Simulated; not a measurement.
# Co4ZrZn, PBE: a self-consistent calculation at fixed positions

Program: an electronic-structure code (development build), plane waves with its own PAW datasets. The cell is a known structure type with other elements put in, then strained and with its atoms displaced. It was generated, and needn't be a real material.

## Input

Lengths are in Å, energies in eV and positions fractional. Keys for the starting density, mixing and convergence are left out.

```yaml
crystal:
  lattice:
    - [0.010216, 3.371486, 3.288029]
    - [3.445719, -0.040365, 3.33861]
    - [3.444307, 3.420657, -0.038954]
  atoms:
    - { symbol: Co, position: [0.655856, 0.568317, 0.589516] }
    - { symbol: Co, position: [0.167735, 0.641833, 0.59039] }
    - { symbol: Co, position: [0.627605, 0.615012, 0.131785] }
    - { symbol: Co, position: [0.641956, 0.169007, 0.574924] }
    - { symbol: Zr, position: [0.014427, 0.003861, 0.980299] }
    - { symbol: Zn, position: [0.266091, 0.206076, 0.282895] }
kpoints:
  mp_grid: { grid: [5, 5, 5], shift: [0.5, 0.5, 0.5] }
magnetization:
  spin_polarized: false
scf:
  occupations: { method: fermi_dirac }
  lower_state_search: "off"
hamiltonian:
  pseudopotentials: { kind: paw }
  xc: pbe
basis:
  ecutwfc: 420
```

## Result

- Free energy: -28007.2676 eV per cell, -4667.8779 eV per atom (its zero depends on the PAW datasets)
- Energy extrapolated to zero smearing: -28007.1222 eV per cell
- Valence electrons: 92
- k-points at the start of the run: 63
- Spin: not polarised

Electrons near each atom are the smooth valence density's integral over a sphere (radii in Å: Co 1.39, Zr 1.40, Zn 1.40). The spheres may overlap, only waves up to 11 Å⁻¹ are summed, and the values aren't ionic charges.

| Atom | Electrons |
|---|---|
| Co 1 | 17.50 |
| Co 2 | 17.24 |
| Co 3 | 17.26 |
| Co 4 | 17.49 |
| Zr 5 | 10.08 |
| Zn 6 | 11.49 |

Long-wave Fourier components of the smooth valence density, as its integral over the cell times exp(-iG·r), in electrons:

| h k l | d, Å | Re | Im |
|---|---|---|---|
| 0 1 0 | 3.957 | -15.2 | 4.49 |
| 0 0 1 | 3.954 | -21.3 | 2.70 |
| 1 1 1 | 3.893 | -18.5 | -4.96 |
| 1 0 0 | 3.877 | -12.9 | 10.3 |
| 0 1 1 | 3.440 | 5.88 | 2.33 |
| 1 0 1 | 3.415 | 2.85 | 3.23 |
| 1 1 0 | 3.332 | 10.4 | -4.01 |
| 1 1 2 | 2.427 | 13.1 | -3.71 |
| 1 -1 0 | 2.420 | 9.84 | -9.77 |
| 0 1 -1 | 2.417 | 12.1 | 5.75 |
| 1 2 1 | 2.397 | 14.5 | -4.15 |
| 1 0 -1 | 2.389 | 10.8 | -4.22 |
| 2 1 1 | 2.354 | 12.3 | -0.92 |
| 0 2 1 | 2.072 | 8.63 | 20.8 |

This state isn't known to be the ground state.
